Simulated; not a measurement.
# Ga3Nb, r2SCAN: a self-consistent calculation at fixed positions

Program: an electronic-structure code (development build), plane waves with its own PAW datasets. The cell is a known structure type with other elements put in, at an estimated volume. It was generated, and needn't be a real material.

## Input

Lengths are in Å, energies in eV and positions fractional. Keys for the starting density, mixing and convergence are left out.

```yaml
crystal:
  lattice:
    - [4.091078, 0.0, 0.0]
    - [0.0, 4.091078, 0.0]
    - [0.0, 0.0, 4.091078]
  atoms:
    - { symbol: Ga, position: [0.0, 0.5, 0.5] }
    - { symbol: Ga, position: [0.5, 0.0, 0.5] }
    - { symbol: Ga, position: [0.5, 0.5, 0.0] }
    - { symbol: Nb, position: [0.0, 0.0, 0.0] }
kpoints:
  mp_grid: { grid: [5, 5, 5], shift: [0.0, 0.0, 0.0] }
magnetization:
  spin_polarized: false
scf:
  occupations: { method: fermi_dirac }
  lower_state_search: "off"
hamiltonian:
  pseudopotentials: { kind: paw }
  xc: r2scan
basis:
  ecutwfc: 500
```

## Result

- Free energy: -15934.8699 eV per cell, -3983.7175 eV per atom (its zero depends on the PAW datasets)
- Energy extrapolated to zero smearing: -15934.8244 eV per cell
- Valence electrons: 52
- k-points at the start of the run: 10
- Spin: not polarised

Electrons near each atom are the smooth valence density's integral over a sphere (radii in Å: Ga 1.40, Nb 1.40). The spheres may overlap, only waves up to 11 Å⁻¹ are summed, and the values aren't ionic charges.

| Atom | Electrons |
|---|---|
| Ga 1 | 12.09 |
| Ga 2 | 12.09 |
| Ga 3 | 12.09 |
| Nb 4 | 11.19 |

Long-wave Fourier components of the smooth valence density, as the integral over the cell of the density times exp(-iG·r), in electrons:

| h k l | d, Å | Re | Im |
|---|---|---|---|
| 0 0 1 | 4.091 | -1.55 | 0.00 |
| 0 1 0 | 4.091 | -1.55 | 0.00 |
| 1 0 0 | 4.091 | -1.55 | 0.00 |
| 0 1 1 | 2.893 | -2.48 | 0.00 |
| 0 1 -1 | 2.893 | -2.48 | 0.00 |
| 1 0 1 | 2.893 | -2.48 | 0.00 |
| 1 0 -1 | 2.893 | -2.48 | 0.00 |
| 1 1 0 | 2.893 | -2.48 | 0.00 |
| 1 -1 0 | 2.893 | -2.48 | 0.00 |
| 1 1 1 | 2.362 | 28.4 | 0.00 |
| 1 1 -1 | 2.362 | 28.4 | 0.00 |
| 1 -1 1 | 2.362 | 28.4 | 0.00 |
| 1 -1 -1 | 2.362 | 28.4 | 0.00 |
| 0 0 2 | 2.046 | 24.9 | 0.00 |

This state isn't known to be the ground state.
